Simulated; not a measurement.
# S2TlCo2, PBE: a self-consistent calculation at fixed positions

Program: an electronic-structure code (development build), plane waves with its own PAW datasets. The cell matches entry 1524706 of the Crystallography Open Database, at 0.998 times its volume per atom.

## Input

Lengths are in Å, energies in eV and positions fractional. Keys for the starting density, mixing and convergence are left out.

```yaml
crystal:
  lattice:
    - [0.0, 3.738123, 0.0]
    - [3.738123, 0.0, 0.0]
    - [1.869061, 1.869061, -6.473018]
  atoms:
    - { symbol: S, position: [0.3474, 0.3474, 0.3052] }
    - { symbol: S, position: [0.6526, 0.6526, 0.6948] }
    - { symbol: Tl, position: [0.0, 0.0, 0.0] }
    - { symbol: Co, position: [0.75, 0.25, 0.5] }
    - { symbol: Co, position: [0.25, 0.75, 0.5] }
kpoints:
  mp_grid: { grid: [5, 5, 3], shift: [0.5, 0.5, 0.5] }
magnetization:
  spin_polarized: false
scf:
  occupations: { method: fermi_dirac }
  lower_state_search: "off"
hamiltonian:
  pseudopotentials: { kind: paw }
  xc: pbe
basis:
  ecutwfc: 420
```

## Result

- Free energy: -23502.2036 eV per cell, -4700.4407 eV per atom (its zero depends on the PAW datasets)
- Energy extrapolated to zero smearing: -23502.0829 eV per cell
- Valence electrons: 59
- k-points at the start of the run: 24
- Spin: not polarised

Electrons near each atom are the smooth valence density's integral over a sphere (radii in Å: S 1.32, Tl 1.40, Co 1.39). The spheres may overlap, only waves up to 11 Å⁻¹ are summed, and the values aren't ionic charges.

| Atom | Electrons |
|---|---|
| S 1 | 5.53 |
| S 2 | 5.53 |
| Tl 3 | 11.23 |
| Co 4 | 17.10 |
| Co 5 | 17.10 |

Long-wave Fourier components of the smooth valence density, as its integral over the cell times exp(-iG·r), in electrons:

| h k l | d, Å | Re | Im |
|---|---|---|---|
| 0 0 1 | 6.473 | -23.9 | 0.00 |
| 0 1 0 | 3.591 | 4.29 | 0.00 |
| 1 0 0 | 3.591 | 4.29 | 0.00 |
| 0 1 1 | 3.591 | 4.29 | 0.00 |
| 1 0 1 | 3.591 | 4.29 | 0.00 |
| 0 0 2 | 3.236 | 29.1 | 0.00 |
| 0 1 2 | 2.825 | 10.9 | 0.00 |
| 0 1 -1 | 2.825 | 10.9 | 0.00 |
| 1 0 2 | 2.825 | 10.9 | 0.00 |
| 1 0 -1 | 2.825 | 10.9 | 0.00 |
| 1 1 1 | 2.643 | -13.5 | 0.00 |
| 1 -1 0 | 2.643 | -13.5 | 0.00 |
| 1 1 0 | 2.447 | 26.6 | 0.00 |
| 1 1 2 | 2.447 | 26.6 | 0.00 |

This state isn't known to be the ground state.
